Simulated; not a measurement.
# Hg2Pd2S2, a composed functional: a self-consistent calculation at fixed positions

Program: an electronic-structure code (development build), plane waves with its own PAW datasets. The cell is a known structure type with other elements put in, at an estimated volume. It was generated, and needn't be a real material.

## Input

Lengths are in Å, energies in eV and positions fractional. Keys for the starting density, mixing and convergence are left out.

```yaml
crystal:
  lattice:
    - [5.776072, 0.0, 0.0]
    - [0.0, 3.958881, 0.0]
    - [-0.187653, 0.0, 8.082468]
  atoms:
    - { symbol: Hg, position: [0.049, 0.25, 0.202] }
    - { symbol: Hg, position: [0.951, 0.75, 0.798] }
    - { symbol: Pd, position: [0.737, 0.25, 0.027] }
    - { symbol: Pd, position: [0.263, 0.75, 0.973] }
    - { symbol: S, position: [0.351, 0.25, 0.364] }
    - { symbol: S, position: [0.649, 0.75, 0.636] }
kpoints:
  mp_grid: { grid: [3, 5, 3], shift: [0.0, 0.5, 0.5] }
magnetization:
  spin_polarized: false
scf:
  occupations: { method: fermi_dirac, width: 0.0333 }
  lower_state_search: "off"
hamiltonian:
  pseudopotentials: { kind: paw }
  xc: { exchange: b88, correlation: pbe }
basis:
  ecutwfc: 420
```

## Result

- Free energy: -43496.3325 eV per cell, -7249.3887 eV per atom (its zero depends on the PAW datasets)
- Energy extrapolated to zero smearing: -43496.3256 eV per cell
- Valence electrons: 88
- k-points at the start of the run: 15
- Spin: not polarised

Electrons near each atom are the smooth valence density's integral over a sphere (radii in Å: Hg 1.40, Pd 1.40, S 1.32). The spheres may overlap, only waves up to 11 Å⁻¹ are summed, and the values aren't ionic charges.

| Atom | Electrons |
|---|---|
| Hg 1 | 18.99 |
| Hg 2 | 18.99 |
| Pd 3 | 17.22 |
| Pd 4 | 17.22 |
| S 5 | 5.22 |
| S 6 | 5.22 |

Long-wave Fourier components of the smooth valence density, as its integral over the cell times exp(-iG·r), in electrons:

| h k l | d, Å | Re | Im |
|---|---|---|---|
| 0 0 1 | 8.082 | 37.1 | 0.00 |
| 1 0 0 | 5.774 | 24.7 | 0.00 |
| 1 0 -1 | 4.751 | 19.9 | 0.00 |
| 1 0 1 | 4.648 | 0.69 | 0.00 |
| 0 0 2 | 4.041 | 0.39 | 0.00 |
| 0 1 1 | 3.555 | -36.3 | 0.00 |
| 0 1 -1 | 3.555 | 36.3 | 0.00 |
| 1 0 -2 | 3.348 | -31.0 | 0.00 |
| 1 0 2 | 3.275 | -13.6 | 0.00 |
| 1 1 0 | 3.265 | 11.9 | 0.00 |
| 1 -1 0 | 3.265 | -11.9 | 0.00 |
| 1 1 -1 | 3.041 | 43.9 | 0.00 |
| 1 -1 -1 | 3.041 | -43.9 | 0.00 |
| 1 1 1 | 3.014 | 3.30 | 0.00 |

This state isn't known to be the ground state.
